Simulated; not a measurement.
# Se4K2Re2Bi2O4ClEu, PBE: a self-consistent calculation at fixed positions

Program: an electronic-structure code (development build), plane waves with its own PAW datasets. The cell is a stack of two films. It was generated, and needn't be a real material.

## Input

Lengths are in Å, energies in eV and positions fractional. Keys for the starting density, mixing and convergence are left out.

```yaml
crystal:
  lattice:
    - [3.603178, -0.080346, 0.015104]
    - [0.562099, 12.473182, -0.528396]
    - [0.030315, -0.302101, 7.435722]
  atoms:
    - { symbol: Se, position: [0.149098, 0.070614, 0.351844] }
    - { symbol: Se, position: [0.412238, 0.565283, 0.446997] }
    - { symbol: Se, position: [0.062764, 0.262918, 0.437333] }
    - { symbol: Se, position: [0.806133, 0.785367, 0.043385] }
    - { symbol: K, position: [0.748965, 0.913258, 0.451295] }
    - { symbol: K, position: [0.974077, 0.426033, 0.203242] }
    - { symbol: Re, position: [0.105075, 0.196733, 0.079356] }
    - { symbol: Re, position: [0.880569, 0.677508, 0.322015] }
    - { symbol: Bi, position: [0.863454, 0.120948, 0.650084] }
    - { symbol: Bi, position: [0.85478, 0.687088, 0.639327] }
    - { symbol: O, position: [0.367697, 0.247508, 0.655148] }
    - { symbol: O, position: [0.863121, 0.25016, 0.844939] }
    - { symbol: O, position: [0.344845, 0.56038, 0.649531] }
    - { symbol: O, position: [0.86489, 0.558654, 0.834857] }
    - { symbol: Cl, position: [0.383133, 0.902806, 0.849702] }
    - { symbol: Eu, position: [0.389232, 0.39964, 0.836944] }
kpoints:
  mp_grid: { grid: [5, 2, 3], shift: [0.0, 0.0, 0.5] }
magnetization:
  spin_polarized: false
scf:
  occupations: { method: fermi_dirac }
  lower_state_search: "off"
hamiltonian:
  pseudopotentials: { kind: paw }
  xc: pbe
basis:
  ecutwfc: 420
```

## Result

- Free energy: -83573.6409 eV per cell, -5223.3526 eV per atom (its zero depends on the PAW datasets)
- Energy extrapolated to zero smearing: -83573.0924 eV per cell
- Valence electrons: 190
- k-points at the start of the run: 16
- Spin: not polarised

Electrons near each atom are the smooth valence density's integral over a sphere (radii in Å: Se 1.40, K 1.40, Re 1.40, Bi 1.40, O 0.95, Cl 1.28, Eu 1.40). The spheres may overlap, only waves up to 11 Å⁻¹ are summed, and the values aren't ionic charges.

| Atom | Electrons |
|---|---|
| Se 1 | 15.32 |
| Se 2 | 16.80 |
| Se 3 | 15.26 |
| Se 4 | 14.80 |
| K 5 | 8.05 |
| K 6 | 8.03 |
| Re 7 | 13.27 |
| Re 8 | 13.85 |
| Bi 9 | 13.03 |
| Bi 10 | 13.15 |
| O 11 | 5.67 |
| O 12 | 5.67 |
| O 13 | 6.03 |
| O 14 | 5.50 |
| Cl 15 | 6.14 |
| Eu 16 | 14.77 |

Long-wave Fourier components of the smooth valence density, as its integral over the cell times exp(-iG·r), in electrons:

| h k l | d, Å | Re | Im |
|---|---|---|---|
| 0 1 0 | 12.451 | -13.6 | -10.7 |
| 0 0 1 | 7.416 | -26.5 | 2.79 |
| 0 1 -1 | 6.617 | -4.41 | 9.66 |
| 0 2 0 | 6.226 | -23.0 | -28.5 |
| 0 1 1 | 6.152 | 7.90 | -10.2 |
| 0 2 -1 | 4.975 | -5.04 | 33.0 |
| 0 2 1 | 4.585 | -19.2 | 35.0 |
| 0 3 0 | 4.150 | -5.03 | 6.91 |
| 0 3 -1 | 3.757 | -11.7 | -18.5 |
| 0 0 2 | 3.708 | 5.33 | 17.2 |
| 0 1 -2 | 3.637 | 3.30 | 12.5 |
| 1 0 0 | 3.603 | 33.2 | 2.56 |
| 0 3 1 | 3.500 | -27.3 | -25.2 |
| 1 1 0 | 3.483 | -19.5 | -7.73 |

This state isn't known to be the ground state.
